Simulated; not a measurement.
# GeAlBaH, PBE: a self-consistent calculation at fixed positions

Program: an electronic-structure code (development build), plane waves with its own PAW datasets. The cell is a crystal's, with a point defect. It was generated, and needn't be a real material.

## Input

Lengths are in Å, energies in eV and positions fractional. Keys for the starting density, mixing and convergence are left out.

```yaml
crystal:
  lattice:
    - [2.104081, 3.649252, -0.004264]
    - [-2.175049, 3.690225, 0.003015]
    - [-0.008739, -0.000866, 5.076472]
  atoms:
    - { symbol: Ge, position: [0.951009, 0.028982, 0.009806] }
    - { symbol: Al, position: [0.64676, 0.680461, 0.552841] }
    - { symbol: Ba, position: [0.352878, 0.32464, 0.420212] }
    - { symbol: H, position: [0.603864, 0.684134, 0.880119] }
kpoints:
  mp_grid: { grid: [5, 5, 4], shift: [0.5, 0.5, 0.5] }
magnetization:
  spin_polarized: false
scf:
  occupations: { method: gaussian, width: 0.0832 }
  lower_state_search: "off"
hamiltonian:
  pseudopotentials: { kind: paw }
  xc: pbe
basis:
  ecutwfc: 420
```

## Result

- Free energy: -10792.9314 eV per cell, -2698.2328 eV per atom (its zero depends on the PAW datasets)
- Energy extrapolated to zero smearing: -10792.9281 eV per cell
- Valence electrons: 28
- k-points at the start of the run: 50
- Spin: not polarised

Electrons near each atom are the smooth valence density's integral over a sphere (radii in Å: Ge 1.40, Al 1.40, Ba 1.40, H 0.66). The spheres may overlap, only waves up to 11 Å⁻¹ are summed, and the values aren't ionic charges.

| Atom | Electrons |
|---|---|
| Ge 1 | 12.61 |
| Al 2 | 2.53 |
| Ba 3 | 7.74 |
| H 4 | 0.59 |

Long-wave Fourier components of the smooth valence density, as the integral over the cell of the density times exp(-iG·r), in electrons:

| h k l | d, Å | Re | Im |
|---|---|---|---|
| 0 0 1 | 5.076 | 5.19 | -2.79 |
| 0 1 0 | 3.728 | 7.70 | -4.53 |
| 1 1 0 | 3.669 | 7.90 | 3.88 |
| 1 0 0 | 3.666 | 6.19 | 0.81 |
| 0 1 1 | 3.009 | 8.69 | 0.80 |
| 0 1 -1 | 3.001 | 12.9 | 1.00 |
| 1 0 -1 | 2.976 | 12.2 | 5.22 |
| 1 1 -1 | 2.974 | 8.77 | -1.42 |
| 1 1 1 | 2.973 | 12.9 | -1.52 |
| 1 0 1 | 2.967 | 9.24 | 5.08 |
| 0 0 2 | 2.538 | 10.0 | 1.48 |
| 1 2 0 | 2.141 | 9.34 | -0.36 |
| 1 -1 0 | 2.139 | 8.38 | 3.61 |
| 2 1 0 | 2.106 | 8.30 | 3.24 |

This state isn't known to be the ground state.
